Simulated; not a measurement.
# K2Sb2Al2O7, r2SCAN: a self-consistent calculation at fixed positions

Program: an electronic-structure code (development build), plane waves with its own PAW datasets. The cell is a slab in vacuum. It was generated, and needn't be a real material.

## Input

Lengths are in Å, energies in eV and positions fractional. Keys for the starting density, mixing and convergence are left out.

```yaml
crystal:
  lattice:
    - [8.140551, 0.0, 0.0]
    - [-0.023723, -5.694308, 0.0]
    - [0.0, 0.0, 21.16650398]
  atoms:
    - { symbol: K, position: [0.591207, 0.538369, 0.44342941] }
    - { symbol: K, position: [0.411803, 0.048264, 0.51911551] }
    - { symbol: Sb, position: [0.161211, 0.537237, 0.44035982] }
    - { symbol: Sb, position: [0.851812, 0.046673, 0.51956807] }
    - { symbol: Al, position: [0.218575, 0.540878, 0.59470077] }
    - { symbol: Al, position: [0.789683, 0.540578, 0.59842211] }
    - { symbol: O, position: [0.292074, 0.791129, 0.40157789] }
    - { symbol: O, position: [0.287234, 0.287503, 0.40398488] }
    - { symbol: O, position: [0.286245, 0.551659, 0.51743778] }
    - { symbol: O, position: [0.713188, 0.791348, 0.55628973] }
    - { symbol: O, position: [0.713534, 0.041711, 0.44394281] }
    - { symbol: O, position: [0.715444, 0.296035, 0.55654976] }
    - { symbol: O, position: [0.000719, 0.546803, 0.59765617] }
kpoints:
  mp_grid: { grid: [3, 3, 1], shift: [0.0, 0.0, 0.0] }
magnetization:
  spin_polarized: false
scf:
  occupations: { method: gaussian, width: 0.0129 }
  lower_state_search: "off"
hamiltonian:
  pseudopotentials: { kind: paw }
  xc: r2scan
efield:
  axis: 3
  dipole_correction: true
basis:
  ecutwfc: 500
```

## Result

- Free energy: -21142.7427 eV per cell, -1626.3648 eV per atom (its zero depends on the PAW datasets)
- Energy extrapolated to zero smearing: -21142.7427 eV per cell
- Valence electrons: 96
- k-points at the start of the run: 5
- Spin: not polarised

Electrons near each atom are the smooth valence density's integral over a sphere (radii in Å: K 1.40, Sb 1.40, Al 1.40, O 0.95). The spheres may overlap, only waves up to 11 Å⁻¹ are summed, and the values aren't ionic charges.

| Atom | Electrons |
|---|---|
| K 1 | 7.81 |
| K 2 | 7.81 |
| Sb 3 | 13.58 |
| Sb 4 | 13.44 |
| Al 5 | 2.98 |
| Al 6 | 3.61 |
| O 7 | 5.48 |
| O 8 | 5.53 |
| O 9 | 5.82 |
| O 10 | 5.75 |
| O 11 | 5.58 |
| O 12 | 5.79 |
| O 13 | 5.79 |

Long-wave Fourier components of the smooth valence density, as its integral over the cell times exp(-iG·r), in electrons:

| h k l | d, Å | Re | Im |
|---|---|---|---|
| 0 0 1 | 21.166 | -87.7 | -3.21 |
| 0 0 2 | 10.583 | 65.7 | 5.46 |
| 1 0 0 | 8.140 | 0.34 | -0.58 |
| 1 0 1 | 7.598 | -11.1 | 3.89 |
| 1 0 -1 | 7.598 | 11.5 | -6.00 |
| 0 0 3 | 7.056 | -37.5 | -5.77 |
| 1 0 2 | 6.452 | 17.6 | -2.78 |
| 1 0 -2 | 6.452 | -20.8 | 12.7 |
| 0 1 0 | 5.694 | -8.64 | 1.64 |
| 0 1 1 | 5.499 | 6.46 | 0.40 |
| 0 1 -1 | 5.499 | 6.04 | -2.34 |
| 1 0 3 | 5.332 | -18.5 | -1.56 |
| 1 0 -3 | 5.332 | 24.6 | -16.1 |
| 0 0 4 | 5.292 | 11.3 | 3.52 |

This state isn't known to be the ground state.
